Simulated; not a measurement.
# CdAg, r2SCAN: a self-consistent calculation at fixed positions

Program: an electronic-structure code (development build), plane waves with its own PAW datasets. The cell is a crystal's, with a point defect. It was generated, and needn't be a real material.

## Input

Lengths are in Å, energies in eV and positions fractional. Keys for the starting density, mixing and convergence are left out.

```yaml
crystal:
  lattice:
    - [3.383819, -0.019045, -0.023409]
    - [-0.019045, 3.449417, -0.009524]
    - [-0.023409, -0.009524, 3.373539]
  atoms:
    - { symbol: Cd, position: [0.005279, 0.990613, 0.010578] }
    - { symbol: Ag, position: [0.509508, 0.570091, 0.469405] }
kpoints:
  mp_grid: { grid: [5, 5, 5], shift: [0.5, 0.5, 0.5] }
magnetization:
  spin_polarized: false
scf:
  occupations: { method: cold, width: 0.0582 }
  lower_state_search: "off"
hamiltonian:
  pseudopotentials: { kind: paw }
  xc: r2scan
basis:
  ecutwfc: 500
```

## Result

- Free energy: -15872.0703 eV per cell, -7936.0351 eV per atom (its zero depends on the PAW datasets)
- Energy extrapolated to zero smearing: -15872.0700 eV per cell
- Valence electrons: 39
- k-points at the start of the run: 63
- Spin: not polarised

Electrons near each atom are the smooth valence density's integral over a sphere (radii in Å: Cd 1.40, Ag 1.40). The spheres may overlap, only waves up to 11 Å⁻¹ are summed, and the values aren't ionic charges.

| Atom | Electrons |
|---|---|
| Cd 1 | 18.76 |
| Ag 2 | 18.08 |

Long-wave Fourier components of the smooth valence density, as its integral over the cell times exp(-iG·r), in electrons:

| h k l | d, Å | Re | Im |
|---|---|---|---|
| 0 1 0 | 3.449 | 2.10 | 6.79 |
| 1 0 0 | 3.383 | 0.81 | 0.34 |
| 0 0 1 | 3.373 | 1.02 | -3.59 |
| 1 -1 0 | 2.429 | 21.1 | 2.86 |
| 0 1 -1 | 2.419 | 19.7 | -4.77 |
| 1 0 -1 | 2.406 | 21.3 | -2.22 |
| 0 1 1 | 2.405 | 21.3 | -2.64 |
| 1 1 0 | 2.402 | 20.4 | -4.69 |
| 1 0 1 | 2.372 | 21.2 | 0.25 |
| 1 -1 -1 | 1.977 | 1.03 | -1.78 |
| 1 1 -1 | 1.970 | 2.74 | 6.08 |
| 1 -1 1 | 1.966 | 2.08 | -5.87 |
| 1 1 1 | 1.944 | 1.26 | 2.08 |
| 0 2 0 | 1.725 | 11.7 | -4.25 |

This state isn't known to be the ground state.
